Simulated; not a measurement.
# La4Co2O8, LDA: a self-consistent calculation at fixed positions

Program: an electronic-structure code (development build), plane waves with its own PAW datasets. The cell is strained, with displaced atoms. It was generated, and needn't be a real material.

## Input

Lengths are in Å, energies in eV and positions fractional. Keys for the starting density, mixing and convergence are left out.

```yaml
crystal:
  lattice:
    - [-5.327761, 0.193003, -0.247867]
    - [0.192933, -5.286901, -0.002199]
    - [0.186798, 2.645965, 6.342323]
  atoms:
    - { symbol: La, position: [0.010484, 0.35579, 0.719518] }
    - { symbol: La, position: [0.494212, 0.891598, 0.727333] }
    - { symbol: La, position: [0.494136, 0.125718, 0.283559] }
    - { symbol: La, position: [0.986788, 0.649646, 0.267518] }
    - { symbol: Co, position: [0.008312, 0.995227, 0.976213] }
    - { symbol: Co, position: [0.483029, 0.492821, 0.000296] }
    - { symbol: O, position: [0.771131, 0.747113, 0.006987] }
    - { symbol: O, position: [0.24316, 0.739699, 0.991665] }
    - { symbol: O, position: [0.266648, 0.229942, 0.97863] }
    - { symbol: O, position: [0.740387, 0.261415, 0.018746] }
    - { symbol: O, position: [0.021422, 0.155728, 0.321835] }
    - { symbol: O, position: [0.495185, 0.653982, 0.314306] }
    - { symbol: O, position: [0.49472, 0.319389, 0.678432] }
    - { symbol: O, position: [0.999811, 0.830414, 0.680555] }
kpoints:
  mp_grid: { grid: [4, 4, 3], shift: [0.0, 0.0, 0.0] }
magnetization:
  spin_polarized: false
scf:
  occupations: { method: fermi_dirac }
  lower_state_search: "off"
hamiltonian:
  pseudopotentials: { kind: paw }
  xc: lda
basis:
  ecutwfc: 420
```

## Result

- Free energy: -38887.9998 eV per cell, -2777.7143 eV per atom (its zero depends on the PAW datasets)
- Energy extrapolated to zero smearing: -38887.9062 eV per cell
- Valence electrons: 126
- k-points at the start of the run: 26
- Spin: not polarised

Electrons near each atom are the smooth valence density's integral over a sphere (radii in Å: La 1.40, Co 1.39, O 0.95). The spheres may overlap, only waves up to 11 Å⁻¹ are summed, and the values aren't ionic charges.

| Atom | Electrons |
|---|---|
| La 1 | 8.30 |
| La 2 | 8.32 |
| La 3 | 8.26 |
| La 4 | 8.34 |
| Co 5 | 18.16 |
| Co 6 | 18.31 |
| O 7 | 5.74 |
| O 8 | 5.75 |
| O 9 | 5.90 |
| O 10 | 5.72 |
| O 11 | 5.60 |
| O 12 | 5.61 |
| O 13 | 5.63 |
| O 14 | 5.63 |

Long-wave Fourier components of the smooth valence density, as the integral over the cell of the density times exp(-iG·r), in electrons:

| h k l | d, Å | Re | Im |
|---|---|---|---|
| 0 0 1 | 6.321 | 38.8 | 2.37 |
| 1 0 0 | 5.301 | 0.08 | -3.94 |
| 0 1 -1 | 4.879 | -3.11 | -2.14 |
| 0 1 0 | 4.859 | 2.12 | -0.79 |
| 1 0 -1 | 4.257 | -2.11 | -3.79 |
| 1 0 1 | 3.891 | 2.24 | 0.42 |
| 1 -1 0 | 3.779 | 23.9 | -4.56 |
| 1 -1 1 | 3.649 | 24.0 | -1.55 |
| 1 1 -1 | 3.534 | 26.2 | 2.15 |
| 1 1 0 | 3.413 | 21.7 | 3.24 |
| 0 1 -2 | 3.302 | -1.89 | -5.12 |
| 0 1 1 | 3.284 | 0.54 | 3.52 |
| 0 0 2 | 3.161 | 14.6 | 3.70 |
| 1 -1 -1 | 2.949 | 20.1 | -2.68 |

This state isn't known to be the ground state. Spin polarisation was switched off, and a magnetic state may lie much lower.
